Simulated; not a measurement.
# HgO2Rb2, PBE: a self-consistent calculation at fixed positions

Program: an electronic-structure code (development build), plane waves with its own PAW datasets. The cell is a crystal's, with a point defect. It was generated, and needn't be a real material.

## Input

Lengths are in Å, energies in eV and positions fractional. Keys for the starting density, mixing and convergence are left out.

```yaml
crystal:
  lattice:
    - [0.014847, 4.187769, 0.126111]
    - [3.994508, 0.014847, 0.022187]
    - [1.966562, 1.884658, -7.528498]
  atoms:
    - { symbol: Hg, position: [0.153277, 0.147791, 0.715886] }
    - { symbol: O, position: [0.840508, 0.916108, 0.250373] }
    - { symbol: Rb, position: [0.355149, 0.337009, 0.336569] }
    - { symbol: Rb, position: [0.648201, 0.686018, 0.688216] }
    - { symbol: O, position: [0.015283, 0.988557, 0.00497] }
kpoints:
  mp_grid: { grid: [5, 5, 3], shift: [0.5, 0.0, 0.5] }
magnetization:
  spin_polarized: false
scf:
  occupations: { method: fermi_dirac }
  lower_state_search: "off"
hamiltonian:
  pseudopotentials: { kind: paw }
  xc: pbe
basis:
  ecutwfc: 420
```

## Result

- Free energy: -21477.1805 eV per cell, -4295.4361 eV per atom (its zero depends on the PAW datasets)
- Energy extrapolated to zero smearing: -21477.1599 eV per cell
- Valence electrons: 50
- k-points at the start of the run: 38
- Spin: not polarised

Electrons near each atom are the smooth valence density's integral over a sphere (radii in Å: Hg 1.40, O 0.95, Rb 1.40). The spheres may overlap, only waves up to 11 Å⁻¹ are summed, and the values aren't ionic charges.

| Atom | Electrons |
|---|---|
| Hg 1 | 18.77 |
| O 2 | 5.34 |
| Rb 3 | 7.51 |
| Rb 4 | 7.59 |
| O 5 | 5.33 |

Long-wave Fourier components of the smooth valence density, as the integral over the cell of the density times exp(-iG·r), in electrons:

| h k l | d, Å | Re | Im |
|---|---|---|---|
| 0 0 1 | 7.592 | -4.91 | 12.3 |
| 1 0 0 | 4.094 | 9.85 | -8.72 |
| 1 0 1 | 3.973 | 14.8 | 8.17 |
| 0 1 0 | 3.873 | 13.4 | -8.75 |
| 0 1 1 | 3.853 | 11.0 | 8.09 |
| 0 0 2 | 3.796 | -19.7 | -5.48 |
| 1 0 -1 | 3.321 | -2.70 | -2.24 |
| 0 1 -1 | 3.151 | -0.88 | -0.88 |
| 1 0 2 | 3.135 | -0.59 | 0.56 |
| 0 1 2 | 3.120 | -2.46 | 1.95 |
| 1 1 1 | 2.898 | 28.4 | -2.99 |
| 1 -1 0 | 2.879 | 27.7 | 1.27 |
| 1 1 0 | 2.752 | -2.79 | -6.75 |
| 1 -1 -1 | 2.722 | -2.97 | -8.35 |

This state isn't known to be the ground state.
